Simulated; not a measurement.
# Na2Al2N5, r2SCAN: a self-consistent calculation at fixed positions

Program: an electronic-structure code (development build), plane waves with its own PAW datasets. The cell is a crystal's, with a point defect. It was generated, and needn't be a real material.

## Input

Lengths are in Å, energies in eV and positions fractional. Keys for the starting density, mixing and convergence are left out.

```yaml
crystal:
  lattice:
    - [4.280316, 2.612328, 0.139442]
    - [-1.43358, 2.62412, 0.011329]
    - [1.544998, 0.963177, 5.740287]
  atoms:
    - { symbol: Na, position: [0.003301, 0.968416, 0.002385] }
    - { symbol: Na, position: [0.502753, 0.499023, 0.998584] }
    - { symbol: Al, position: [0.003692, 0.501163, 0.50341] }
    - { symbol: Al, position: [0.508903, 0.9829, 0.499221] }
    - { symbol: "N", position: [0.268776, 0.511091, 0.684169] }
    - { symbol: "N", position: [0.772007, 0.022972, 0.692238] }
    - { symbol: "N", position: [0.232044, 0.993309, 0.309516] }
    - { symbol: "N", position: [0.73528, 0.514635, 0.298343] }
    - { symbol: "N", position: [0.059442, 0.046686, 0.640394] }
kpoints:
  mp_grid: { grid: [4, 6, 3], shift: [0.0, 0.0, 0.5] }
magnetization:
  spin_polarized: false
scf:
  occupations: { method: methfessel_paxton, width: 0.0805 }
  lower_state_search: "off"
hamiltonian:
  pseudopotentials: { kind: paw }
  xc: r2scan
basis:
  ecutwfc: 500
```

## Result

- Free energy: -5976.7956 eV per cell, -664.0884 eV per atom (its zero depends on the PAW datasets)
- Energy extrapolated to zero smearing: -5976.7951 eV per cell
- Valence electrons: 49
- k-points at the start of the run: 38
- Spin: not polarised

Electrons near each atom are the smooth valence density's integral over a sphere (radii in Å: Na 1.40, Al 1.40, N 1.02). The spheres may overlap, only waves up to 11 Å⁻¹ are summed, and the values aren't ionic charges.

| Atom | Electrons |
|---|---|
| Na 1 | 8.69 |
| Na 2 | 8.50 |
| Al 3 | 4.56 |
| Al 4 | 3.30 |
| N 5 | 4.95 |
| N 6 | 5.34 |
| N 7 | 4.87 |
| N 8 | 4.85 |
| N 9 | 5.46 |

Long-wave Fourier components of the smooth valence density, as its integral over the cell times exp(-iG·r), in electrons:

| h k l | d, Å | Re | Im |
|---|---|---|---|
| 0 0 1 | 5.687 | 3.11 | 2.94 |
| 1 0 0 | 4.733 | 4.04 | -1.52 |
| 1 0 1 | 4.421 | -1.05 | 4.12 |
| 1 0 -1 | 3.163 | -3.10 | -1.05 |
| 0 1 0 | 2.987 | 2.71 | 0.59 |
| 1 0 2 | 2.892 | -1.65 | -3.43 |
| 0 0 2 | 2.844 | 3.19 | -3.44 |
| 0 1 1 | 2.650 | -0.61 | 3.75 |
| 0 1 -1 | 2.638 | -3.18 | -0.46 |
| 1 1 0 | 2.577 | 16.0 | -0.83 |
| 1 1 1 | 2.528 | 1.12 | 4.47 |
| 2 0 1 | 2.494 | 13.8 | 2.21 |
| 1 -1 0 | 2.478 | 15.4 | -1.52 |
| 1 -1 1 | 2.425 | -0.01 | -0.23 |

This state isn't known to be the ground state.
